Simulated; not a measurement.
# Ge2Rh2Tb, r2SCAN +U: a self-consistent calculation at fixed positions

Program: an electronic-structure code (development build), plane waves with its own PAW datasets. The cell matches entry 1538021 of the Crystallography Open Database, at 1.014 times its volume per atom.

## Input

Lengths are in Å, energies in eV and positions fractional. Keys for the starting density, mixing and convergence are left out.

```yaml
crystal:
  lattice:
    - [-2.06830873, 2.06830873, 5.16323792]
    - [2.06830873, -2.06830873, 5.16323792]
    - [2.06830873, 2.06830873, -5.16323792]
  atoms:
    - { symbol: Ge, position: [0.38, 0.38, 0.0], spin: 0.0 }
    - { symbol: Ge, position: [0.62, 0.62, 0.0], spin: 0.0 }
    - { symbol: Rh, position: [0.75, 0.25, 0.5], spin: 1.0 }
    - { symbol: Rh, position: [0.25, 0.75, 0.5], spin: 1.0 }
    - { symbol: Tb, position: [0.0, 0.0, 0.0], spin: 6.0 }
kpoints:
  mp_grid: { grid: [5, 5, 6], shift: [0.0, 0.0, 0.5] }
magnetization:
  spin_polarized: true
scf:
  occupations: { method: fermi_dirac }
hamiltonian:
  pseudopotentials: { kind: paw }
  xc: r2scan
  hubbard:
    projectors: all-electron-ortho-atomic
    sites:
      - { species: Rh, l: d, u_eff: 0.76 }
      - { species: Tb, l: f, u_eff: 6.36 }
basis:
  ecutwfc: 500
```

## Result

- Free energy: -31396.7964 eV per cell, -6279.3593 eV per atom (its zero depends on the PAW datasets)
- Energy extrapolated to zero smearing: -31396.7599 eV per cell
- Valence electrons: 81
- k-points at the start of the run: 75 (the crystal's symmetry wasn't imposed)
- Spin: collinear
- Total spin moment of the cell: about 6.2 μB

Electrons near each atom are the smooth valence density's integral over a sphere (radii in Å: Ge 1.40, Rh 1.40, Tb 1.40). The spheres may overlap, only waves up to 11 Å⁻¹ are summed, and the values aren't ionic charges. The spin moments are the program's own, from other spheres that don't overlap.

| Atom | Electrons | Spin moment, μB |
|---|---|---|
| Ge 1 | 13.42 | -0.01 |
| Ge 2 | 13.42 | -0.01 |
| Rh 3 | 16.49 | 0.00 |
| Rh 4 | 16.49 | 0.00 |
| Tb 5 | 16.70 | 6.13 |

Long-wave Fourier components of the smooth valence density, as its integral over the cell times exp(-iG·r), in electrons:

| h k l | d, Å | Re | Im |
|---|---|---|---|
| 1 1 -1 | 5.163 | -11.9 | 0.00 |
| 0 1 0 | 3.840 | -2.47 | 0.00 |
| 0 1 -1 | 3.840 | -2.47 | 0.00 |
| 1 0 0 | 3.840 | -2.47 | 0.00 |
| 1 0 -1 | 3.840 | -2.47 | 0.00 |
| 0 0 1 | 2.925 | 9.19 | 0.00 |
| 1 -1 0 | 2.925 | 9.19 | 0.00 |
| 2 1 -2 | 2.646 | 21.7 | 0.00 |
| 1 2 -2 | 2.646 | 21.7 | 0.00 |
| 1 2 -1 | 2.646 | 21.7 | 0.00 |
| 2 1 -1 | 2.646 | 21.7 | 0.00 |
| 2 2 -2 | 2.582 | 11.0 | 0.00 |
| 2 0 -1 | 2.545 | 29.3 | 0.00 |
| 0 2 -1 | 2.545 | 29.3 | 0.00 |

This state isn't known to be the ground state. An open f shell has many self-consistent states, and a run often ends in a higher one.
